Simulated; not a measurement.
# Se8Sc4Mn2, a composed functional: a self-consistent calculation at fixed positions

Program: an electronic-structure code (development build), plane waves with its own PAW datasets. The cell is a known structure type with other elements put in, then strained and with its atoms displaced. It was generated, and needn't be a real material.

## Input

Lengths are in Å, energies in eV and positions fractional. Keys for the starting density, mixing and convergence are left out.

```yaml
crystal:
  lattice:
    - [-0.029707, 5.634446, 5.607042]
    - [5.574303, -0.005562, 5.582897]
    - [5.610472, 5.646471, -0.041732]
  atoms:
    - { symbol: Se, position: [0.26185, 0.261477, 0.260466], spin: 0.0 }
    - { symbol: Se, position: [0.263803, 0.743375, 0.757141], spin: 0.0 }
    - { symbol: Se, position: [0.248997, 0.257357, 0.72608], spin: 0.0 }
    - { symbol: Se, position: [0.742629, 0.27245, 0.743285], spin: 0.0 }
    - { symbol: Se, position: [0.717798, 0.265356, 0.280871], spin: 0.0 }
    - { symbol: Se, position: [0.739608, 0.732716, 0.753788], spin: 0.0 }
    - { symbol: Se, position: [0.250125, 0.698335, 0.281761], spin: 0.0 }
    - { symbol: Se, position: [0.738368, 0.76068, 0.278282], spin: 0.0 }
    - { symbol: Sc, position: [0.50945, 0.49966, 0.499546], spin: 0.0 }
    - { symbol: Sc, position: [0.999672, 0.500168, 0.508916], spin: 0.0 }
    - { symbol: Sc, position: [0.508483, 0.501622, 0.977051], spin: 0.0 }
    - { symbol: Sc, position: [0.495458, 0.998822, 0.508746], spin: 0.0 }
    - { symbol: Mn, position: [0.112914, 0.138141, 0.125061], spin: 4.5 }
    - { symbol: Mn, position: [0.880952, 0.861079, 0.886786], spin: -4.5 }
kpoints:
  mp_grid: { grid: [3, 3, 3], shift: [0.0, 0.5, 0.0] }
magnetization:
  spin_polarized: true
scf:
  occupations: { method: fermi_dirac }
hamiltonian:
  pseudopotentials: { kind: paw }
  xc: { exchange: { rpw86: 0.51, slater: 0.49 }, correlation: lyp }
basis:
  ecutwfc: 420
```

## Result

- Free energy: -59613.2300 eV per cell, -4258.0879 eV per atom (its zero depends on the PAW datasets)
- Energy extrapolated to zero smearing: -59613.2283 eV per cell
- Valence electrons: 202
- k-points at the start of the run: 14
- Spin: collinear

Electrons near each atom are the smooth valence density's integral over a sphere (radii in Å: Se 1.40, Sc 1.40, Mn 1.40). The spheres may overlap, only waves up to 11 Å⁻¹ are summed, and the values aren't ionic charges. The spin moments are the program's own, from other spheres that don't overlap.

| Atom | Electrons | Spin moment, μB |
|---|---|---|
| Se 1 | 15.08 | 0.03 |
| Se 2 | 15.13 | -0.03 |
| Se 3 | 15.11 | 0.03 |
| Se 4 | 15.13 | -0.03 |
| Se 5 | 15.12 | 0.03 |
| Se 6 | 15.14 | -0.03 |
| Se 7 | 15.09 | 0.02 |
| Se 8 | 15.11 | -0.03 |
| Sc 9 | 9.54 | 0.00 |
| Sc 10 | 9.62 | 0.00 |
| Sc 11 | 9.57 | -0.02 |
| Sc 12 | 9.54 | 0.00 |
| Mn 13 | 13.85 | 4.20 |
| Mn 14 | 13.97 | -4.09 |

Long-wave Fourier components of the smooth valence density, as its integral over the cell times exp(-iG·r), in electrons:

| h k l | d, Å | Re | Im |
|---|---|---|---|
| 0 0 1 | 6.526 | -10.1 | 2.21 |
| 1 0 0 | 6.508 | -6.45 | 0.87 |
| 0 1 0 | 6.470 | -12.4 | -0.44 |
| 1 1 1 | 6.462 | 11.7 | 0.65 |
| 1 0 1 | 5.643 | 2.54 | 0.84 |
| 1 1 0 | 5.615 | -1.29 | 2.71 |
| 0 1 1 | 5.607 | -1.06 | 2.07 |
| 1 0 -1 | 3.991 | 24.8 | 0.44 |
| 0 1 -1 | 3.987 | 25.5 | 3.04 |
| 1 1 2 | 3.980 | -24.7 | 7.40 |
| 1 -1 0 | 3.975 | 24.6 | 0.84 |
| 2 1 1 | 3.974 | -24.3 | -5.05 |
| 1 2 1 | 3.945 | -25.2 | 7.61 |
| 1 0 2 | 3.407 | -25.2 | -1.88 |

This state isn't known to be the ground state.
